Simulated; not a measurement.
# Sr2H2I2, a composed functional: a self-consistent calculation at fixed positions

Program: an electronic-structure code (development build), plane waves with its own PAW datasets. The cell is strained, with displaced atoms. It was generated, and needn't be a real material.

## Input

Lengths are in Å, energies in eV and positions fractional. Keys for the starting density, mixing and convergence are left out.

```yaml
crystal:
  lattice:
    - [4.362129, -0.041987, -0.010754]
    - [-0.041987, 4.393717, -0.017973]
    - [-0.020789, -0.034746, 8.506284]
  atoms:
    - { symbol: Sr, position: [0.99749, 0.51974, 0.189768] }
    - { symbol: Sr, position: [0.473326, 0.016227, 0.79421] }
    - { symbol: H, position: [0.056808, 0.028021, 0.966491] }
    - { symbol: H, position: [0.499286, 0.485342, 0.996325] }
    - { symbol: I, position: [0.981959, 0.439471, 0.696787] }
    - { symbol: I, position: [0.504101, 0.952291, 0.282435] }
kpoints:
  mp_grid: { grid: [4, 4, 2], shift: [0.0, 0.5, 0.0] }
magnetization:
  spin_polarized: false
scf:
  occupations: { method: fermi_dirac }
  lower_state_search: "off"
hamiltonian:
  pseudopotentials: { kind: paw }
  xc:
    exchange: { pbe: { weight: 1.0, kappa: 0.643, mu: 0.2026 } }
    correlation: { pbe: { weight: 1.0, beta: 0.059 } }
basis:
  ecutwfc: 420
```

## Result

- Free energy: -22098.9305 eV per cell, -3683.1551 eV per atom (its zero depends on the PAW datasets)
- Energy extrapolated to zero smearing: -22098.9305 eV per cell
- Valence electrons: 56
- k-points at the start of the run: 16
- Spin: not polarised

Electrons near each atom are the smooth valence density's integral over a sphere (radii in Å: Sr 1.40, H 0.66, I 1.40). The spheres may overlap, only waves up to 11 Å⁻¹ are summed, and the values aren't ionic charges.

| Atom | Electrons |
|---|---|
| Sr 1 | 8.02 |
| Sr 2 | 8.06 |
| H 3 | 0.61 |
| H 4 | 0.60 |
| I 5 | 15.21 |
| I 6 | 15.21 |

Long-wave Fourier components of the smooth valence density, as its integral over the cell times exp(-iG·r), in electrons:

| h k l | d, Å | Re | Im |
|---|---|---|---|
| 0 0 1 | 8.506 | -0.64 | 0.01 |
| 0 1 0 | 4.393 | 0.37 | -1.12 |
| 1 0 0 | 4.362 | -0.06 | 0.48 |
| 0 0 2 | 4.253 | -30.1 | -3.45 |
| 0 1 -1 | 3.916 | -8.47 | 11.5 |
| 0 1 1 | 3.890 | 10.0 | -10.3 |
| 1 0 -1 | 3.889 | -1.13 | -13.7 |
| 1 0 1 | 3.873 | -0.90 | 11.4 |
| 1 -1 0 | 3.125 | -27.8 | 3.94 |
| 0 1 -2 | 3.068 | 0.70 | -16.0 |
| 1 1 0 | 3.066 | -26.9 | -7.81 |
| 1 0 -2 | 3.053 | 0.65 | 15.1 |
| 0 1 2 | 3.043 | -5.10 | 15.8 |
| 1 0 2 | 3.037 | 3.05 | -16.6 |

This state isn't known to be the ground state.
